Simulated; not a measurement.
# AgB2, PBE0: a self-consistent calculation at fixed positions

Program: an electronic-structure code (development build), plane waves with its own PAW datasets. The cell is a known structure type with other elements put in, then strained and with its atoms displaced. It was generated, and needn't be a real material.

## Input

Lengths are in Å, energies in eV and positions fractional. Keys for the starting density, mixing and convergence are left out.

```yaml
crystal:
  lattice:
    - [1.477266, 2.710099, 0.033036]
    - [-1.641099, 2.804688, 0.005512]
    - [0.031384, 0.025377, 3.548609]
  atoms:
    - { symbol: Ag, position: [0.030062, 0.99665, 0.883105] }
    - { symbol: B, position: [0.28976, 0.329497, 0.476869] }
    - { symbol: B, position: [0.702548, 0.553257, 0.497817] }
kpoints:
  mp_grid: { grid: [5, 4, 3], shift: [0, 0, 0] }
magnetization:
  spin_polarized: false
scf:
  occupations: { method: methfessel_paxton, width: 0.0512 }
hamiltonian:
  pseudopotentials: { kind: paw }
  xc: pbe0
basis:
  ecutwfc: 420
```

## Result

The hybrid ran on the mesh above. Its free energy and density were then corrected to a 7×6×5 mesh, by adding the change that a PBE run showed between the two meshes.

- Free energy: -7902.3631 eV per cell, -2634.1210 eV per atom (its zero depends on the PAW datasets)
- Valence electrons: 25
- k-points at the start of the run: 31
- Spin: not polarised

Electrons near each atom are the smooth valence density's integral over a sphere (radii in Å: Ag 1.40, B 1.15). The spheres may overlap, only waves up to 11 Å⁻¹ are summed, and the values aren't ionic charges.

| Atom | Electrons |
|---|---|
| Ag 1 | 18.46 |
| B 2 | 3.23 |
| B 3 | 3.32 |

Long-wave Fourier components of the smooth valence density, as its integral over the cell times exp(-iG·r), in electrons:

| h k l | d, Å | Re | Im |
|---|---|---|---|
| 0 0 1 | 3.548 | 6.89 | 9.11 |
| 0 1 0 | 2.783 | 10.1 | -0.46 |
| 1 1 0 | 2.753 | 10.7 | -2.38 |
| 1 0 0 | 2.643 | 10.7 | -2.14 |
| 0 1 -1 | 2.199 | 8.31 | -5.89 |
| 1 1 1 | 2.191 | 8.51 | 5.34 |
| 0 1 1 | 2.180 | 7.81 | 6.91 |
| 1 1 -1 | 2.160 | 6.13 | -7.17 |
| 1 0 1 | 2.143 | 8.01 | 4.77 |
| 1 0 -1 | 2.097 | 5.63 | -7.16 |
| 0 0 2 | 1.774 | 1.42 | 7.04 |
| 1 2 0 | 1.625 | 6.06 | -0.73 |
| 1 -1 0 | 1.557 | 5.36 | -1.16 |
| 2 1 0 | 1.541 | 4.82 | -1.95 |

This state isn't known to be the ground state.
